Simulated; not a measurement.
# Na2N4P2, a composed functional: a self-consistent calculation at fixed positions

Program: an electronic-structure code (development build), plane waves with its own PAW datasets. The cell is strained, with displaced atoms. It was generated, and needn't be a real material.

## Input

Lengths are in Å, energies in eV and positions fractional. Keys for the starting density, mixing and convergence are left out.

```yaml
crystal:
  lattice:
    - [-2.428184, 2.406525, 3.39925]
    - [2.397633, -2.400729, 3.373344]
    - [2.431723, 2.404268, -3.395119]
  atoms:
    - { symbol: Na, position: [0.501039, 0.514369, 0.003415] }
    - { symbol: Na, position: [0.23982, 0.745138, 0.483466] }
    - { symbol: "N", position: [0.374004, 0.252498, 0.373009] }
    - { symbol: "N", position: [0.7538, 0.132321, 0.137004] }
    - { symbol: "N", position: [0.883353, 0.004094, 0.637189] }
    - { symbol: "N", position: [0.997395, 0.612473, 0.883115] }
    - { symbol: P, position: [0.012888, 0.020417, 0.026652] }
    - { symbol: P, position: [0.745842, 0.245659, 0.48916] }
kpoints:
  mp_grid: { grid: [5, 5, 5], shift: [0.0, 0.5, 0.0] }
magnetization:
  spin_polarized: false
scf:
  occupations: { method: fermi_dirac }
  lower_state_search: "off"
hamiltonian:
  pseudopotentials: { kind: paw }
  xc:
    exchange: { pbe: { weight: 1.0, kappa: 0.469, mu: 0.2677 } }
    correlation: { pbe: { weight: 1.0, beta: 0.0863 } }
basis:
  ecutwfc: 420
```

## Result

- Free energy: -6026.0185 eV per cell, -753.2523 eV per atom (its zero depends on the PAW datasets)
- Energy extrapolated to zero smearing: -6026.0185 eV per cell
- Valence electrons: 48
- k-points at the start of the run: 63
- Spin: not polarised

Electrons near each atom are the smooth valence density's integral over a sphere (radii in Å: Na 1.40, N 1.02, P 1.39). The spheres may overlap, only waves up to 11 Å⁻¹ are summed, and the values aren't ionic charges.

| Atom | Electrons |
|---|---|
| Na 1 | 8.61 |
| Na 2 | 8.64 |
| N 3 | 5.58 |
| N 4 | 5.56 |
| N 5 | 5.43 |
| N 6 | 5.38 |
| P 7 | 8.31 |
| P 8 | 8.56 |

Long-wave Fourier components of the smooth valence density, as the integral over the cell of the density times exp(-iG·r), in electrons:

| h k l | d, Å | Re | Im |
|---|---|---|---|
| 1 0 -1 | 3.949 | -0.37 | 0.79 |
| 1 0 0 | 3.925 | -0.01 | -0.97 |
| 0 1 -1 | 3.919 | -1.49 | -0.26 |
| 0 1 0 | 3.915 | -1.33 | 0.62 |
| 0 0 1 | 3.411 | 0.19 | -1.52 |
| 1 -1 0 | 3.406 | -0.12 | 0.55 |
| 1 1 -1 | 3.386 | -0.70 | -0.56 |
| 1 -1 -1 | 2.415 | 8.02 | 0.12 |
| 2 0 -1 | 2.410 | 13.8 | -7.99 |
| 1 1 -2 | 2.409 | 13.0 | 7.18 |
| 1 -1 1 | 2.405 | 7.71 | 1.37 |
| 1 1 0 | 2.397 | 13.7 | 7.48 |
| 0 2 -1 | 2.392 | 14.0 | -10.0 |
| 1 0 -2 | 2.062 | -11.1 | -4.47 |

This state isn't known to be the ground state.
